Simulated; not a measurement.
# Ba2Zn2S2OTe, r2SCAN with spin-orbit coupling: a self-consistent calculation at fixed positions

Program: an electronic-structure code (development build), plane waves with its own PAW datasets. The cell is a crystal's, with a point defect. It was generated, and needn't be a real material.

## Input

Lengths are in Å, energies in eV and positions fractional. Keys for the starting density, mixing and convergence are left out.

```yaml
crystal:
  lattice:
    - [4.226807, 0.008111, 0.040569]
    - [2.100245, -6.9039, 0.036576]
    - [-0.062641, 0.015507, -6.563258]
  atoms:
    - { symbol: Ba, position: [0.352512, 0.245272, 0.760061] }
    - { symbol: Ba, position: [0.616278, 0.765035, 0.270614] }
    - { symbol: Zn, position: [0.123862, 0.787956, 0.766381] }
    - { symbol: Zn, position: [0.871679, 0.226223, 0.233392] }
    - { symbol: S, position: [0.665225, 0.624379, 0.752218] }
    - { symbol: S, position: [0.285023, 0.386453, 0.207327] }
    - { symbol: O, position: [0.999156, 0.003508, 0.960353] }
    - { symbol: Te, position: [0.953681, 0.984978, 0.504207] }
kpoints:
  mp_grid: { grid: [5, 3, 3], shift: [0.0, 0.5, 0.5] }
magnetization:
  noncollinear: true
  spin_orbit: true
scf:
  occupations: { method: fermi_dirac }
hamiltonian:
  pseudopotentials: { kind: paw_fr }
  xc: r2scan
basis:
  ecutwfc: 500
```

## Result

- Free energy: -27919.6441 eV per cell, -3489.9555 eV per atom (its zero depends on the PAW datasets)
- Energy extrapolated to zero smearing: -27919.6440 eV per cell
- Valence electrons: 78
- k-points at the start of the run: 23
- Spin: spinor wavefunctions, with every site's spin moment under 0.01 μB

Electrons near each atom are the smooth valence density's integral over a sphere (radii in Å: Ba 1.40, Zn 1.40, S 1.32, O 0.95, Te 1.40). The spheres may overlap, only waves up to 11 Å⁻¹ are summed, and the values aren't ionic charges.

| Atom | Electrons |
|---|---|
| Ba 1 | 7.37 |
| Ba 2 | 7.42 |
| Zn 3 | 11.81 |
| Zn 4 | 11.28 |
| S 5 | 5.38 |
| S 6 | 5.36 |
| O 7 | 5.58 |
| Te 8 | 14.69 |

Long-wave Fourier components of the smooth valence density, as its integral over the cell times exp(-iG·r), in electrons:

| h k l | d, Å | Re | Im |
|---|---|---|---|
| 0 1 0 | 6.908 | 17.6 | 1.28 |
| 0 0 1 | 6.562 | -5.32 | 2.08 |
| 0 1 -1 | 4.769 | 5.50 | -5.51 |
| 0 1 1 | 4.746 | -21.4 | -1.03 |
| 1 0 0 | 4.046 | 20.1 | 2.44 |
| 1 1 0 | 4.037 | 21.2 | 2.94 |
| 1 0 -1 | 3.470 | -16.9 | -5.65 |
| 1 1 -1 | 3.469 | 5.43 | -4.98 |
| 0 2 0 | 3.454 | -9.12 | 3.75 |
| 1 0 1 | 3.418 | 8.82 | -3.16 |
| 1 1 1 | 3.409 | -12.8 | -0.77 |
| 0 0 2 | 3.281 | -16.1 | 1.80 |
| 1 -1 0 | 3.120 | 14.9 | 3.15 |
| 1 2 0 | 3.108 | 16.2 | 5.47 |

This state isn't known to be the ground state.
